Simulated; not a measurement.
# Rh4Y2Si4, a composed functional: a self-consistent calculation at fixed positions

Program: an electronic-structure code (development build), plane waves with its own PAW datasets. The cell is a slab in vacuum. It was generated, and needn't be a real material.

## Input

Lengths are in Å, energies in eV and positions fractional. Keys for the starting density, mixing and convergence are left out.

```yaml
crystal:
  lattice:
    - [3.997264, 0.0, 0.0]
    - [0.012916, -4.021735, 0.0]
    - [0.0, 0.0, 25.80190601]
  atoms:
    - { symbol: Rh, position: [0.710242, 0.200478, 0.47643053] }
    - { symbol: Rh, position: [0.175625, 0.731743, 0.66794648] }
    - { symbol: Rh, position: [0.149726, 0.726376, 0.46878177] }
    - { symbol: Rh, position: [0.723264, 0.208792, 0.67056697] }
    - { symbol: "Y", position: [0.212537, 0.176699, 0.3739353] }
    - { symbol: "Y", position: [0.665845, 0.712058, 0.56830063] }
    - { symbol: Si, position: [0.70957, 0.683593, 0.42414766] }
    - { symbol: Si, position: [0.202859, 0.199102, 0.61447954] }
    - { symbol: Si, position: [0.689087, 0.647759, 0.32943303] }
    - { symbol: Si, position: [0.224706, 0.174413, 0.51356388] }
kpoints:
  mp_grid: { grid: [5, 5, 1], shift: [0.5, 0.0, 0.0] }
magnetization:
  spin_polarized: false
scf:
  occupations: { method: fermi_dirac, width: 0.1206 }
  lower_state_search: "off"
hamiltonian:
  pseudopotentials: { kind: paw }
  xc: { exchange: { pbe: 0.85, rpbe: 0.15 }, correlation: pbesol }
efield:
  axis: 3
  dipole_correction: true
  amplitude: -0.264
basis:
  ecutwfc: 420
```

## Result

- Free energy: -35922.1013 eV per cell, -3592.2101 eV per atom (its zero depends on the PAW datasets)
- Energy extrapolated to zero smearing: -35921.9331 eV per cell
- Valence electrons: 106
- k-points at the start of the run: 13
- Spin: not polarised

Electrons near each atom are the smooth valence density's integral over a sphere (radii in Å: Rh 1.40, Y 1.40, Si 1.40). The spheres may overlap, only waves up to 11 Å⁻¹ are summed, and the values aren't ionic charges.

| Atom | Electrons |
|---|---|
| Rh 1 | 16.84 |
| Rh 2 | 16.19 |
| Rh 3 | 16.89 |
| Rh 4 | 16.15 |
| Y 5 | 8.86 |
| Y 6 | 8.87 |
| Si 7 | 4.16 |
| Si 8 | 3.70 |
| Si 9 | 3.10 |
| Si 10 | 4.41 |

Long-wave Fourier components of the smooth valence density, as its integral over the cell times exp(-iG·r), in electrons:

| h k l | d, Å | Re | Im |
|---|---|---|---|
| 0 0 1 | 25.802 | -79.4 | 18.2 |
| 0 0 2 | 12.901 | 24.6 | -12.6 |
| 0 0 3 | 8.601 | 10.1 | -14.1 |
| 0 0 4 | 6.450 | -2.80 | 35.8 |
| 0 0 5 | 5.160 | -24.5 | -32.4 |
| 0 0 6 | 4.300 | 35.7 | 10.9 |
| 0 1 0 | 4.022 | 4.89 | 1.23 |
| 1 0 0 | 3.997 | 5.84 | 2.55 |
| 0 1 1 | 3.974 | -6.79 | -1.28 |
| 0 1 -1 | 3.974 | -0.56 | -2.21 |
| 1 0 1 | 3.950 | -8.73 | -1.73 |
| 1 0 -1 | 3.950 | 0.64 | -3.36 |
| 0 1 2 | 3.840 | 6.47 | 3.61 |
| 0 1 -2 | 3.840 | -4.42 | 2.05 |

This state isn't known to be the ground state.
